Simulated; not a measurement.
# Bi2O4ISm, PBE: a self-consistent calculation at fixed positions

Program: an electronic-structure code (development build), plane waves with its own PAW datasets. The cell is strained, with displaced atoms. It was generated, and needn't be a real material.

## Input

Lengths are in Å, energies in eV and positions fractional. Keys for the starting density, mixing and convergence are left out.

```yaml
crystal:
  lattice:
    - [4.03489, -0.040886, 0.048396]
    - [-0.040886, 4.007207, -0.089202]
    - [0.11792, -0.217347, 9.134099]
  atoms:
    - { symbol: Bi, position: [0.493938, 0.495719, 0.738503] }
    - { symbol: Bi, position: [0.508355, 0.507175, 0.255609] }
    - { symbol: O, position: [0.490173, 0.988757, 0.864768] }
    - { symbol: O, position: [0.99553, 0.471138, 0.847677] }
    - { symbol: O, position: [0.497792, 0.011008, 0.145306] }
    - { symbol: O, position: [0.991817, 0.498501, 0.151679] }
    - { symbol: I, position: [0.995848, 0.991483, 0.498431] }
    - { symbol: Sm, position: [0.970812, 0.000658, 0.990413] }
kpoints:
  mp_grid: { grid: [5, 5, 2], shift: [0.0, 0.0, 0.5] }
magnetization:
  spin_polarized: false
scf:
  occupations: { method: fermi_dirac }
  lower_state_search: "off"
hamiltonian:
  pseudopotentials: { kind: paw }
  xc: pbe
basis:
  ecutwfc: 420
```

## Result

- Free energy: -42819.9592 eV per cell, -5352.4949 eV per atom (its zero depends on the PAW datasets)
- Energy extrapolated to zero smearing: -42819.6075 eV per cell
- Valence electrons: 87
- k-points at the start of the run: 25
- Spin: not polarised

Electrons near each atom are the smooth valence density's integral over a sphere (radii in Å: Bi 1.40, O 0.95, I 1.40, Sm 1.40). The spheres may overlap, only waves up to 11 Å⁻¹ are summed, and the values aren't ionic charges.

| Atom | Electrons |
|---|---|
| Bi 1 | 12.68 |
| Bi 2 | 12.76 |
| O 3 | 5.68 |
| O 4 | 5.68 |
| O 5 | 5.67 |
| O 6 | 5.68 |
| I 7 | 15.13 |
| Sm 8 | 13.76 |

Long-wave Fourier components of the smooth valence density, as its integral over the cell times exp(-iG·r), in electrons:

| h k l | d, Å | Re | Im |
|---|---|---|---|
| 0 0 1 | 9.125 | 11.4 | 0.44 |
| 0 0 2 | 4.562 | -2.19 | 0.97 |
| 1 0 0 | 4.033 | 3.30 | 2.48 |
| 0 1 0 | 4.003 | 3.50 | -0.17 |
| 0 1 -1 | 3.729 | -0.66 | -1.59 |
| 1 0 1 | 3.723 | -0.17 | 2.32 |
| 1 0 -1 | 3.656 | -2.15 | 0.81 |
| 0 1 1 | 3.606 | 1.07 | -0.81 |
| 0 1 -2 | 3.080 | 36.4 | -1.32 |
| 1 0 2 | 3.059 | 33.5 | 3.39 |
| 0 0 3 | 3.042 | -15.7 | 2.16 |
| 1 0 -2 | 2.986 | 32.6 | -0.01 |
| 0 1 2 | 2.943 | 34.9 | 2.63 |
| 1 -1 0 | 2.869 | 15.2 | 1.49 |

This state isn't known to be the ground state.
